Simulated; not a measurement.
# La2Au2As2Ca2H2I2, a composed functional: a self-consistent calculation at fixed positions

Program: an electronic-structure code (development build), plane waves with its own PAW datasets. The cell is a stack of two films. It was generated, and needn't be a real material.

## Input

Lengths are in Å, energies in eV and positions fractional. Keys for the starting density, mixing and convergence are left out.

```yaml
crystal:
  lattice:
    - [4.304397, 0.017493, -0.008783]
    - [0.035033, 8.723919, 0.013425]
    - [-0.017722, 0.013527, 8.80605]
  atoms:
    - { symbol: La, position: [0.318654, 0.027393, 0.077234] }
    - { symbol: La, position: [0.309955, 0.52695, 0.08202] }
    - { symbol: Au, position: [0.833423, 0.264836, 0.232093] }
    - { symbol: Au, position: [0.309937, 0.767924, 0.378403] }
    - { symbol: As, position: [0.826749, 0.793372, 0.224305] }
    - { symbol: As, position: [0.313941, 0.296369, 0.378633] }
    - { symbol: Ca, position: [0.926327, 0.609166, 0.590034] }
    - { symbol: Ca, position: [0.424725, 0.292871, 0.815821] }
    - { symbol: H, position: [0.43574, 0.445708, 0.589254] }
    - { symbol: H, position: [0.927438, 0.449041, 0.810297] }
    - { symbol: I, position: [0.933061, 0.135481, 0.587552] }
    - { symbol: I, position: [0.427643, 0.775536, 0.814293] }
kpoints:
  mp_grid: { grid: [4, 2, 2], shift: [0.5, 0.0, 0.5] }
magnetization:
  spin_polarized: false
scf:
  occupations: { method: cold, width: 0.0225 }
  lower_state_search: "off"
hamiltonian:
  pseudopotentials: { kind: paw }
  xc:
    exchange: { pbe: { weight: 1.0, kappa: 0.796, mu: 0.213 } }
    correlation: pbe
basis:
  ecutwfc: 420
```

## Result

- Free energy: -67150.1132 eV per cell, -5595.8428 eV per atom (its zero depends on the PAW datasets)
- Energy extrapolated to zero smearing: -67150.1125 eV per cell
- Valence electrons: 146
- k-points at the start of the run: 8
- Spin: not polarised

Electrons near each atom are the smooth valence density's integral over a sphere (radii in Å: La 1.40, Au 1.40, As 1.40, Ca 1.40, H 0.66, I 1.40). The spheres may overlap, only waves up to 11 Å⁻¹ are summed, and the values aren't ionic charges.

| Atom | Electrons |
|---|---|
| La 1 | 8.16 |
| La 2 | 8.14 |
| Au 3 | 17.89 |
| Au 4 | 17.88 |
| As 5 | 14.06 |
| As 6 | 14.01 |
| Ca 7 | 8.36 |
| Ca 8 | 8.43 |
| H 9 | 0.59 |
| H 10 | 0.60 |
| I 11 | 15.07 |
| I 12 | 15.14 |

Long-wave Fourier components of the smooth valence density, as its integral over the cell times exp(-iG·r), in electrons:

| h k l | d, Å | Re | Im |
|---|---|---|---|
| 0 0 1 | 8.806 | -14.1 | -25.7 |
| 0 1 0 | 8.724 | 1.77 | 0.07 |
| 0 1 1 | 6.207 | -4.25 | 5.11 |
| 0 1 -1 | 6.188 | 3.28 | 5.07 |
| 0 0 2 | 4.403 | -23.4 | 5.18 |
| 0 2 0 | 4.362 | -55.3 | 3.84 |
| 1 0 0 | 4.304 | -1.91 | -13.4 |
| 0 1 2 | 3.936 | -11.0 | -7.69 |
| 0 1 -2 | 3.926 | 11.3 | 1.53 |
| 0 2 1 | 3.913 | 31.7 | 29.4 |
| 0 2 -1 | 3.904 | 0.25 | -10.0 |
| 1 0 -1 | 3.873 | -19.6 | 11.1 |
| 1 1 0 | 3.872 | 13.1 | -7.86 |
| 1 0 1 | 3.861 | -11.2 | -8.18 |

This state isn't known to be the ground state.
